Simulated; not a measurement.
# NdTaSr2O6, PBE +U: a self-consistent calculation at fixed positions

Program: an electronic-structure code (development build), plane waves with its own PAW datasets. The cell is a known structure type with other elements put in, at an estimated volume. It was generated, and needn't be a real material.

## Input

Lengths are in Å, energies in eV and positions fractional. Keys for the starting density, mixing and convergence are left out.

```yaml
crystal:
  lattice:
    - [0.0, 4.37060128, 4.37060128]
    - [4.37060128, 0.0, 4.37060128]
    - [4.37060128, 4.37060128, 0.0]
  atoms:
    - { symbol: Nd, position: [0.0, 0.0, 0.0], spin: 3.0 }
    - { symbol: Ta, position: [0.5, 0.5, 0.5] }
    - { symbol: Sr, position: [0.25, 0.25, 0.25] }
    - { symbol: Sr, position: [0.75, 0.75, 0.75] }
    - { symbol: O, position: [0.727657463, 0.272342537, 0.272342537] }
    - { symbol: O, position: [0.272342537, 0.727657463, 0.727657463] }
    - { symbol: O, position: [0.272342537, 0.727657463, 0.272342537] }
    - { symbol: O, position: [0.727657463, 0.272342537, 0.727657463] }
    - { symbol: O, position: [0.272342537, 0.272342537, 0.727657463] }
    - { symbol: O, position: [0.727657463, 0.727657463, 0.272342537] }
kpoints:
  mp_grid: { grid: [4, 4, 4], shift: [0.0, 0.0, 0.0] }
magnetization:
  spin_polarized: true
scf:
  occupations: { method: fermi_dirac }
hamiltonian:
  pseudopotentials: { kind: paw }
  xc: pbe
  hubbard:
    projectors: all-electron-ortho-atomic
    sites: [{ species: Nd, l: f, u_eff: 5.09 }]
basis:
  ecutwfc: 420
```

## Result

- Free energy: -27770.3997 eV per cell, -2777.0400 eV per atom (its zero depends on the PAW datasets)
- Energy extrapolated to zero smearing: -27770.3997 eV per cell
- Valence electrons: 83
- k-points at the start of the run: 8
- Spin: collinear
- Total spin moment of the cell: about 3.0 μB

Electrons near each atom are the smooth valence density's integral over a sphere (radii in Å: Nd 1.40, Ta 1.40, Sr 1.40, O 0.95). The spheres may overlap, only waves up to 11 Å⁻¹ are summed, and the values aren't ionic charges. The spin moments are the program's own, from other spheres that don't overlap.

| Atom | Electrons | Spin moment, μB |
|---|---|---|
| Nd 1 | 11.55 | 2.89 |
| Ta 2 | 11.89 | 0.00 |
| Sr 3 | 7.89 | 0.00 |
| Sr 4 | 7.89 | 0.00 |
| O 5 | 5.69 | -0.01 |
| O 6 | 5.69 | -0.01 |
| O 7 | 5.69 | -0.01 |
| O 8 | 5.69 | -0.01 |
| O 9 | 5.69 | -0.01 |
| O 10 | 5.69 | -0.01 |

Eigenvalues of the Hubbard occupation matrices (spin up; spin down):

- Nd 1 4f: 0.00 0.03 0.03 0.03 1.00 1.00 1.00; 0.00 0.01 0.01 0.01 0.02 0.02 0.02

Long-wave Fourier components of the smooth valence density, as the integral over the cell of the density times exp(-iG·r), in electrons:

| h k l | d, Å | Re | Im |
|---|---|---|---|
| 0 0 1 | 5.047 | -4.13 | 0.00 |
| 0 1 0 | 5.047 | -4.13 | 0.00 |
| 1 0 0 | 5.047 | -4.13 | 0.00 |
| 1 1 1 | 5.047 | -4.13 | 0.00 |
| 0 1 1 | 4.371 | 16.5 | 0.00 |
| 1 0 1 | 4.371 | 16.5 | 0.00 |
| 1 1 0 | 4.371 | 16.5 | 0.00 |
| 0 1 -1 | 3.091 | 14.3 | 0.00 |
| 1 0 -1 | 3.091 | 14.3 | 0.00 |
| 1 1 2 | 3.091 | 14.3 | 0.00 |
| 1 2 1 | 3.091 | 14.3 | 0.00 |
| 1 -1 0 | 3.091 | 14.3 | 0.00 |
| 2 1 1 | 3.091 | 14.3 | 0.00 |
| 0 1 2 | 2.636 | 1.12 | 0.00 |

This state isn't known to be the ground state. An open f shell has many self-consistent states, and a run often ends in a higher one.
